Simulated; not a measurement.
# Cu4PtSi2S7, PBE: a self-consistent calculation at fixed positions

Program: an electronic-structure code (development build), plane waves with its own PAW datasets. The cell is a known structure type with other elements put in, then strained and with its atoms displaced. It was generated, and needn't be a real material.

## Input

Lengths are in Å, energies in eV and positions fractional. Keys for the starting density, mixing and convergence are left out.

```yaml
crystal:
  lattice:
    - [0.045166, 5.417301, -0.055256]
    - [5.62971, -2.659552, 0.139628]
    - [1.054945, 0.094459, -8.180576]
  atoms:
    - { symbol: Cu, position: [0.74319, 0.426674, 0.845606] }
    - { symbol: Cu, position: [0.292583, 0.57867, 0.152556] }
    - { symbol: Pt, position: [0.956601, 0.970379, 0.979352] }
    - { symbol: Cu, position: [0.247751, 0.310899, 0.567204] }
    - { symbol: Cu, position: [0.904546, 0.717463, 0.46269] }
    - { symbol: Si, position: [0.398627, 0.835418, 0.707728] }
    - { symbol: Si, position: [0.591381, 0.163429, 0.267776] }
    - { symbol: S, position: [0.055493, 0.605329, 0.634765] }
    - { symbol: S, position: [0.453838, 0.440838, 0.331691] }
    - { symbol: S, position: [0.358884, 0.151869, 0.752689] }
    - { symbol: S, position: [0.134199, 0.797181, 0.232439] }
    - { symbol: S, position: [0.569087, 0.713618, 0.88228] }
    - { symbol: S, position: [0.872605, 0.267805, 0.122806] }
    - { symbol: S, position: [0.669697, 0.936605, 0.490016] }
kpoints:
  mp_grid: { grid: [4, 3, 3], shift: [0.5, 0.0, 0.0] }
magnetization:
  spin_polarized: false
scf:
  occupations: { method: fermi_dirac, width: 0.1006 }
  lower_state_search: "off"
hamiltonian:
  pseudopotentials: { kind: paw }
  xc: pbe
basis:
  ecutwfc: 420
```

## Result

- Free energy: -46609.0271 eV per cell, -3329.2162 eV per atom (its zero depends on the PAW datasets)
- Energy extrapolated to zero smearing: -46608.9111 eV per cell
- Valence electrons: 144
- k-points at the start of the run: 18
- Spin: not polarised

Electrons near each atom are the smooth valence density's integral over a sphere (radii in Å: Cu 1.40, Pt 1.40, Si 1.40, S 1.32). The spheres may overlap, only waves up to 11 Å⁻¹ are summed, and the values aren't ionic charges.

| Atom | Electrons |
|---|---|
| Cu 1 | 18.56 |
| Cu 2 | 19.17 |
| Pt 3 | 16.91 |
| Cu 4 | 18.94 |
| Cu 5 | 19.34 |
| Si 6 | 4.56 |
| Si 7 | 4.11 |
| S 8 | 6.15 |
| S 9 | 5.71 |
| S 10 | 5.76 |
| S 11 | 5.57 |
| S 12 | 5.75 |
| S 13 | 5.84 |
| S 14 | 5.50 |

Long-wave Fourier components of the smooth valence density, as its integral over the cell times exp(-iG·r), in electrons:

| h k l | d, Å | Re | Im |
|---|---|---|---|
| 0 0 1 | 8.198 | -1.30 | 4.33 |
| 0 1 0 | 5.620 | -24.2 | 7.91 |
| 1 0 0 | 4.907 | 16.3 | -3.57 |
| 0 1 1 | 4.888 | 22.5 | 0.07 |
| 1 -1 0 | 4.852 | 19.6 | -6.12 |
| 0 1 -1 | 4.418 | -12.4 | -2.44 |
| 1 0 1 | 4.339 | -16.2 | 9.53 |
| 1 -1 -1 | 4.227 | -29.7 | 6.63 |
| 1 -1 1 | 4.125 | 7.12 | 15.9 |
| 0 0 2 | 4.099 | 17.6 | -2.83 |
| 1 0 -1 | 4.093 | 12.8 | 12.2 |
| 0 1 2 | 3.496 | 8.68 | 13.2 |
| 1 0 2 | 3.253 | -19.2 | 8.92 |
| 1 -1 -2 | 3.175 | -5.10 | -1.63 |

This state isn't known to be the ground state.
